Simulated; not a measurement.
# O6Tb2H6, PBE +U: a self-consistent calculation at fixed positions

Program: an electronic-structure code (development build), plane waves with its own PAW datasets. The cell is strained, with displaced atoms. It was generated, and needn't be a real material.

## Input

Lengths are in Å, energies in eV and positions fractional. Keys for the starting density, mixing and convergence are left out.

```yaml
crystal:
  lattice:
    - [6.266824, 0.092276, 0.123808]
    - [-3.053499, 5.474185, -0.110385]
    - [0.070658, -0.031949, 3.568891]
  atoms:
    - { symbol: O, position: [0.4025, 0.318803, 0.251288] }
    - { symbol: O, position: [0.083239, 0.391483, 0.730655] }
    - { symbol: O, position: [0.683906, 0.064647, 0.239913] }
    - { symbol: O, position: [0.595818, 0.68768, 0.755556] }
    - { symbol: O, position: [0.931595, 0.614041, 0.241433] }
    - { symbol: O, position: [0.296477, 0.890803, 0.78384] }
    - { symbol: Tb, position: [0.360101, 0.691992, 0.237237], spin: 6.0 }
    - { symbol: Tb, position: [0.653371, 0.339631, 0.757574], spin: 6.0 }
    - { symbol: H, position: [0.291149, 0.168299, 0.239404] }
    - { symbol: H, position: [0.146758, 0.271904, 0.712854] }
    - { symbol: H, position: [0.852616, 0.149123, 0.243696] }
    - { symbol: H, position: [0.71635, 0.847264, 0.770558] }
    - { symbol: H, position: [0.873255, 0.728126, 0.247698] }
    - { symbol: H, position: [0.134996, 0.844143, 0.757211] }
kpoints:
  mp_grid: { grid: [3, 3, 5], shift: [0.0, 0.5, 0.0] }
magnetization:
  spin_polarized: true
scf:
  occupations: { method: methfessel_paxton, width: 0.0166 }
hamiltonian:
  pseudopotentials: { kind: paw }
  xc: pbe
  hubbard:
    sites: [{ species: Tb, l: f, u_eff: 6.2 }]
    projectors: all-electron-ortho-atomic
basis:
  ecutwfc: 420
```

## Result

- Free energy: -23397.0897 eV per cell, -1671.2207 eV per atom (its zero depends on the PAW datasets)
- Energy extrapolated to zero smearing: -23397.0897 eV per cell
- Valence electrons: 80
- k-points at the start of the run: 23
- Spin: collinear
- Total spin moment of the cell: about 12.0 μB

Electrons near each atom are the smooth valence density's integral over a sphere (radii in Å: O 0.95, Tb 1.40, H 0.66). The spheres may overlap, only waves up to 11 Å⁻¹ are summed, and the values aren't ionic charges. The spin moments are the program's own, from other spheres that don't overlap.

| Atom | Electrons | Spin moment, μB |
|---|---|---|
| O 1 | 6.00 | 0.00 |
| O 2 | 5.80 | -0.01 |
| O 3 | 5.92 | -0.01 |
| O 4 | 5.97 | -0.01 |
| O 5 | 5.87 | -0.01 |
| O 6 | 5.95 | 0.00 |
| Tb 7 | 16.81 | 5.88 |
| Tb 8 | 16.64 | 5.90 |
| H 9 | 1.37 | 0.00 |
| H 10 | 0.99 | 0.00 |
| H 11 | 1.16 | 0.00 |
| H 12 | 1.18 | 0.00 |
| H 13 | 1.13 | 0.00 |
| H 14 | 1.20 | 0.00 |

Long-wave Fourier components of the smooth valence density, as its integral over the cell times exp(-iG·r), in electrons:

| h k l | d, Å | Re | Im |
|---|---|---|---|
| 0 1 0 | 5.518 | -16.2 | 2.98 |
| 1 0 0 | 5.516 | -20.6 | -0.01 |
| 1 -1 0 | 5.378 | -15.8 | 0.30 |
| 0 0 1 | 3.566 | 2.85 | -0.16 |
| 1 1 0 | 3.214 | 13.3 | -2.17 |
| 1 -2 0 | 3.131 | 11.9 | 5.95 |
| 2 -1 0 | 3.131 | 10.9 | -0.11 |
| 1 -1 1 | 3.033 | 11.1 | 0.20 |
| 1 0 1 | 3.031 | -12.1 | 0.79 |
| 0 1 -1 | 3.021 | -11.9 | 4.39 |
| 0 1 1 | 2.970 | 13.1 | -0.89 |
| 1 0 -1 | 2.960 | 8.48 | -1.39 |
| 1 -1 -1 | 2.914 | -13.6 | -1.69 |
| 0 2 0 | 2.759 | -15.1 | 3.83 |

This state isn't known to be the ground state. An open f shell has many self-consistent states, and a run often ends in a higher one.
